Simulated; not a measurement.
# MoS2Mn, PBE +U: a self-consistent calculation at fixed positions

Program: an electronic-structure code (development build), plane waves with its own PAW datasets. The cell is a known structure type with other elements put in, then strained and with its atoms displaced. It was generated, and needn't be a real material.

## Input

Lengths are in Å, energies in eV and positions fractional. Keys for the starting density, mixing and convergence are left out.

```yaml
crystal:
  lattice:
    - [1.730591, 2.999835, -0.007948]
    - [-1.745255, 3.008301, -0.012782]
    - [0.014058, -2.025421, 6.591602]
  atoms:
    - { symbol: Mo, position: [0.47004, 0.524296, 0.475785], spin: 2, spin_axis: [1.0, 0.0, 0.0] }
    - { symbol: S, position: [0.266771, 0.271229, 0.652959] }
    - { symbol: S, position: [0.727268, 0.72151, 0.255302] }
    - { symbol: Mn, position: [0.02425, 0.975784, 0.984828], spin: 4.5, spin_axis: [-0.5, 0.86602, 0.0] }
kpoints:
  mp_grid: { grid: [6, 6, 3], shift: [0.5, 0.0, 0.5] }
magnetization:
  noncollinear: true
  spin_orbit: false
scf:
  occupations: { method: fermi_dirac }
hamiltonian:
  pseudopotentials: { kind: paw }
  xc: pbe
  hubbard:
    projectors: all-electron-ortho-atomic
    sites: [{ species: Mn, l: d, u_eff: 4.55 }]
basis:
  ecutwfc: 420
```

## Result

- Free energy: -10657.3617 eV per cell, -2664.3404 eV per atom (its zero depends on the PAW datasets)
- Energy extrapolated to zero smearing: -10657.3117 eV per cell
- Valence electrons: 41
- k-points at the start of the run: 108
- Spin: spinor wavefunctions
- Total spin moment of the cell: about (-2.4, 4.1, 0.0) μB

Electrons near each atom are the smooth valence density's integral over a sphere (radii in Å: Mo 1.40, S 1.32, Mn 1.40). The spheres may overlap, only waves up to 11 Å⁻¹ are summed, and the values aren't ionic charges. The spin moments are the program's own, under a smooth weight round each atom that overlaps its neighbours', so an atom can show some of a neighbour's spin and they needn't add up to the total.

| Atom | Electrons | Spin moment (x, y, z), μB |
|---|---|---|
| Mo 1 | 13.13 | 0.06, -0.09, 0.00 |
| S 2 | 5.84 | -0.01, 0.01, 0.00 |
| S 3 | 5.61 | -0.02, 0.04, 0.00 |
| Mn 4 | 13.71 | -2.16, 3.71, 0.00 |

Eigenvalues of the Hubbard occupation matrices (spin and orbital together):

- Mn 4 3d: 0.03 0.03 0.04 0.06 0.10 0.99 0.99 1.00 1.00 1.00

Long-wave Fourier components of the smooth valence density, as its integral over the cell times exp(-iG·r), in electrons:

| h k l | d, Å | Re | Im |
|---|---|---|---|
| 0 0 1 | 6.585 | -1.60 | -1.47 |
| 0 0 2 | 3.292 | 14.6 | 1.84 |
| 0 1 0 | 2.978 | 1.64 | 2.70 |
| 1 1 -1 | 2.973 | 5.38 | -0.81 |
| 1 0 0 | 2.968 | 1.84 | -3.02 |
| 0 1 -1 | 2.888 | 12.9 | -0.49 |
| 1 0 -1 | 2.873 | 12.8 | -0.95 |
| 1 1 0 | 2.869 | 12.7 | 0.06 |
| 1 1 -2 | 2.574 | 17.3 | -4.60 |
| 0 1 1 | 2.567 | 19.0 | 3.38 |
| 1 0 1 | 2.564 | 18.9 | 2.77 |
| 0 1 -2 | 2.404 | 5.52 | 1.03 |
| 1 0 -2 | 2.392 | 4.35 | -3.52 |
| 1 1 1 | 2.383 | 3.08 | -0.25 |

This state isn't known to be the ground state.
